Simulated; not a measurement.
# Ba4As4Hg2, PBEsol: a self-consistent calculation at fixed positions

Program: an electronic-structure code (development build), plane waves with its own PAW datasets. The cell is a known structure type with other elements put in, at an estimated volume. It was generated, and needn't be a real material.

## Input

Lengths are in Å, energies in eV and positions fractional. Keys for the starting density, mixing and convergence are left out.

```yaml
crystal:
  lattice:
    - [0.0, 0.0, 6.692142]
    - [6.854305, -3.518465, 3.346071]
    - [6.854305, 3.518465, -3.346071]
  atoms:
    - { symbol: Ba, position: [0.30525, 0.05533, 0.66583] }
    - { symbol: Ba, position: [0.69475, 0.94467, 0.33417] }
    - { symbol: Ba, position: [0.19475, 0.66583, 0.05533] }
    - { symbol: Ba, position: [0.80525, 0.33417, 0.94467] }
    - { symbol: As, position: [0.2974, 0.81087, 0.40567] }
    - { symbol: As, position: [0.7026, 0.18913, 0.59433] }
    - { symbol: As, position: [0.2026, 0.40567, 0.81087] }
    - { symbol: As, position: [0.7974, 0.59433, 0.18913] }
    - { symbol: Hg, position: [0.25, 0.5, 0.5] }
    - { symbol: Hg, position: [0.75, 0.5, 0.5] }
kpoints:
  mp_grid: { grid: [4, 3, 3], shift: [0.0, 0.5, 0.5] }
magnetization:
  spin_polarized: false
scf:
  occupations: { method: methfessel_paxton, width: 0.0207 }
  lower_state_search: "off"
hamiltonian:
  pseudopotentials: { kind: paw }
  xc: pbesol
basis:
  ecutwfc: 420
```

## Result

- Free energy: -70046.9325 eV per cell, -7004.6932 eV per atom (its zero depends on the PAW datasets)
- Energy extrapolated to zero smearing: -70046.9325 eV per cell
- Valence electrons: 140
- k-points at the start of the run: 14
- Spin: not polarised

Electrons near each atom are the smooth valence density's integral over a sphere (radii in Å: Ba 1.40, As 1.40, Hg 1.40). The spheres may overlap, only waves up to 11 Å⁻¹ are summed, and the values aren't ionic charges.

| Atom | Electrons |
|---|---|
| Ba 1 | 7.35 |
| Ba 2 | 7.35 |
| Ba 3 | 7.35 |
| Ba 4 | 7.35 |
| As 5 | 14.07 |
| As 6 | 14.07 |
| As 7 | 14.07 |
| As 8 | 14.07 |
| Hg 9 | 18.80 |
| Hg 10 | 18.80 |

Long-wave Fourier components of the smooth valence density, as its integral over the cell times exp(-iG·r), in electrons:

| h k l | d, Å | Re | Im |
|---|---|---|---|
| 0 1 1 | 6.854 | 42.2 | 0.00 |
| 0 1 0 | 6.260 | -41.4 | 0.00 |
| 0 0 1 | 6.260 | -41.4 | 0.00 |
| 1 1 1 | 3.959 | -25.3 | 0.00 |
| 1 2 0 | 3.959 | 25.3 | 0.00 |
| 1 -1 -1 | 3.959 | 25.3 | 0.00 |
| 1 0 -2 | 3.959 | -25.3 | 0.00 |
| 0 2 1 | 3.832 | -28.9 | 0.00 |
| 0 1 2 | 3.832 | -28.9 | 0.00 |
| 0 1 -1 | 3.518 | -22.5 | 0.00 |
| 0 2 2 | 3.427 | -28.4 | 0.00 |
| 2 1 -1 | 3.346 | 32.7 | 0.00 |
| 0 2 0 | 3.130 | 20.6 | 0.00 |
| 0 0 2 | 3.130 | 20.6 | 0.00 |

This state isn't known to be the ground state.
